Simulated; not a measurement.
# Sb2F6, r2SCAN: a self-consistent calculation at fixed positions

Program: an electronic-structure code (development build), plane waves with its own PAW datasets. The cell is a known structure type with other elements put in, at an estimated volume, with no exact symmetry. It was generated, and needn't be a real material.

## Input

Lengths are in Å, energies in eV and positions fractional. Keys for the starting density, mixing and convergence are left out.

```yaml
crystal:
  lattice:
    - [2.36955411, 3.62768033, -0.06684634]
    - [2.42216955, -3.6625926, 0.05171723]
    - [0.02218923, 0.11538578, -7.05072489]
  atoms:
    - { symbol: Sb, position: [0.207389, 0.77979, 0.74818] }
    - { symbol: Sb, position: [0.8016, 0.211933, 0.25267] }
    - { symbol: F, position: [0.612544, 0.70069, 0.753442] }
    - { symbol: F, position: [0.711423, 0.60777, 0.248391] }
    - { symbol: F, position: [0.031916, 0.444801, 0.93318] }
    - { symbol: F, position: [0.039058, 0.438665, 0.563747] }
    - { symbol: F, position: [0.448976, 0.047556, 0.073846] }
    - { symbol: F, position: [0.445873, 0.035524, 0.424547] }
kpoints:
  mp_grid: { grid: [5, 5, 3], shift: [0.5, 0.5, 0.5] }
magnetization:
  spin_polarized: false
scf:
  occupations: { method: fermi_dirac }
  lower_state_search: "off"
hamiltonian:
  pseudopotentials: { kind: paw }
  xc: r2scan
basis:
  ecutwfc: 500
```

## Result

- Free energy: -17858.8329 eV per cell, -2232.3541 eV per atom (its zero depends on the PAW datasets)
- Energy extrapolated to zero smearing: -17858.8329 eV per cell
- Valence electrons: 72
- k-points at the start of the run: 38
- Spin: not polarised

Electrons near each atom are the smooth valence density's integral over a sphere (radii in Å: Sb 1.40, F 0.96). The spheres may overlap, only waves up to 11 Å⁻¹ are summed, and the values aren't ionic charges.

| Atom | Electrons |
|---|---|
| Sb 1 | 13.50 |
| Sb 2 | 13.55 |
| F 3 | 6.79 |
| F 4 | 6.78 |
| F 5 | 6.80 |
| F 6 | 6.80 |
| F 7 | 6.79 |
| F 8 | 6.82 |

Long-wave Fourier components of the smooth valence density, as the integral over the cell of the density times exp(-iG·r), in electrons:

| h k l | d, Å | Re | Im |
|---|---|---|---|
| 0 0 1 | 7.048 | -0.14 | -0.76 |
| 0 1 0 | 4.031 | -1.70 | 2.12 |
| 1 0 0 | 3.977 | 0.40 | 2.92 |
| 1 -1 0 | 3.643 | -27.1 | 0.41 |
| 0 0 2 | 3.524 | -16.4 | 0.45 |
| 0 1 -1 | 3.518 | 20.4 | 7.10 |
| 1 0 1 | 3.499 | 19.5 | 6.30 |
| 0 1 1 | 3.480 | -20.8 | -7.03 |
| 1 0 -1 | 3.429 | -19.7 | -5.41 |
| 1 -1 1 | 3.280 | -2.32 | -0.35 |
| 1 -1 -1 | 3.194 | 2.92 | -0.94 |
| 0 1 -2 | 2.670 | 1.36 | -12.1 |
| 1 0 2 | 2.668 | 0.80 | -11.5 |
| 0 1 2 | 2.637 | 1.20 | -12.1 |

This state isn't known to be the ground state.
